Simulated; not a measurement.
# In4Ru2Tb4, PBE: a self-consistent calculation at fixed positions

Program: an electronic-structure code (development build), plane waves with its own PAW datasets. The cell is a known structure type with other elements put in, then strained and with its atoms displaced. It was generated, and needn't be a real material.

## Input

Lengths are in Å, energies in eV and positions fractional. Keys for the starting density, mixing and convergence are left out.

```yaml
crystal:
  lattice:
    - [0.06685, 4.500689, -0.010539]
    - [5.566843, -2.166006, -0.070558]
    - [-0.402776, 2.263971, -9.165738]
  atoms:
    - { symbol: In, position: [0.156688, 0.233081, 0.938513] }
    - { symbol: In, position: [0.865821, 0.776011, 0.066182] }
    - { symbol: Ru, position: [0.777976, 0.391174, 0.864095] }
    - { symbol: Ru, position: [0.233182, 0.579985, 0.131465] }
    - { symbol: Tb, position: [0.324573, 0.238143, 0.615349] }
    - { symbol: Tb, position: [0.691797, 0.737653, 0.383849] }
    - { symbol: Tb, position: [0.508758, 0.838588, 0.811243] }
    - { symbol: Tb, position: [0.48795, 0.172195, 0.166685] }
    - { symbol: In, position: [0.999105, 0.655319, 0.622779] }
    - { symbol: In, position: [0.998333, 0.365389, 0.368576] }
kpoints:
  mp_grid: { grid: [5, 3, 2], shift: [0.5, 0.5, 0.0] }
magnetization:
  spin_polarized: false
scf:
  occupations: { method: fermi_dirac }
  lower_state_search: "off"
hamiltonian:
  pseudopotentials: { kind: paw }
  xc: pbe
basis:
  ecutwfc: 420
```

## Result

- Free energy: -73904.9678 eV per cell, -7390.4968 eV per atom (its zero depends on the PAW datasets)
- Energy extrapolated to zero smearing: -73903.3007 eV per cell
- Valence electrons: 160
- k-points at the start of the run: 16
- Spin: not polarised

Electrons near each atom are the smooth valence density's integral over a sphere (radii in Å: In 1.40, Ru 1.40, Tb 1.40). The spheres may overlap, only waves up to 11 Å⁻¹ are summed, and the values aren't ionic charges.

| Atom | Electrons |
|---|---|
| In 1 | 11.94 |
| In 2 | 11.81 |
| Ru 3 | 15.19 |
| Ru 4 | 15.25 |
| Tb 5 | 16.87 |
| Tb 6 | 16.90 |
| Tb 7 | 16.89 |
| Tb 8 | 16.91 |
| In 9 | 11.75 |
| In 10 | 11.79 |

Long-wave Fourier components of the smooth valence density, as its integral over the cell times exp(-iG·r), in electrons:

| h k l | d, Å | Re | Im |
|---|---|---|---|
| 0 0 1 | 9.165 | 14.6 | 0.51 |
| 0 1 0 | 5.596 | -17.3 | -1.84 |
| 0 1 -1 | 4.850 | -0.23 | -8.45 |
| 0 1 1 | 4.705 | 7.29 | 0.26 |
| 0 0 2 | 4.583 | -4.16 | -3.07 |
| 1 0 0 | 4.119 | -5.77 | -0.48 |
| 1 0 1 | 4.103 | -0.71 | -3.95 |
| 1 -1 1 | 4.045 | -7.06 | -0.78 |
| 1 -1 0 | 4.016 | 1.81 | -3.35 |
| 0 1 -2 | 3.606 | 1.14 | 1.10 |
| 0 1 2 | 3.488 | -9.26 | -4.03 |
| 1 0 -1 | 3.486 | -7.09 | 0.07 |
| 1 0 2 | 3.457 | -15.8 | 1.73 |
| 1 -1 2 | 3.449 | -9.81 | -4.85 |

This state isn't known to be the ground state.
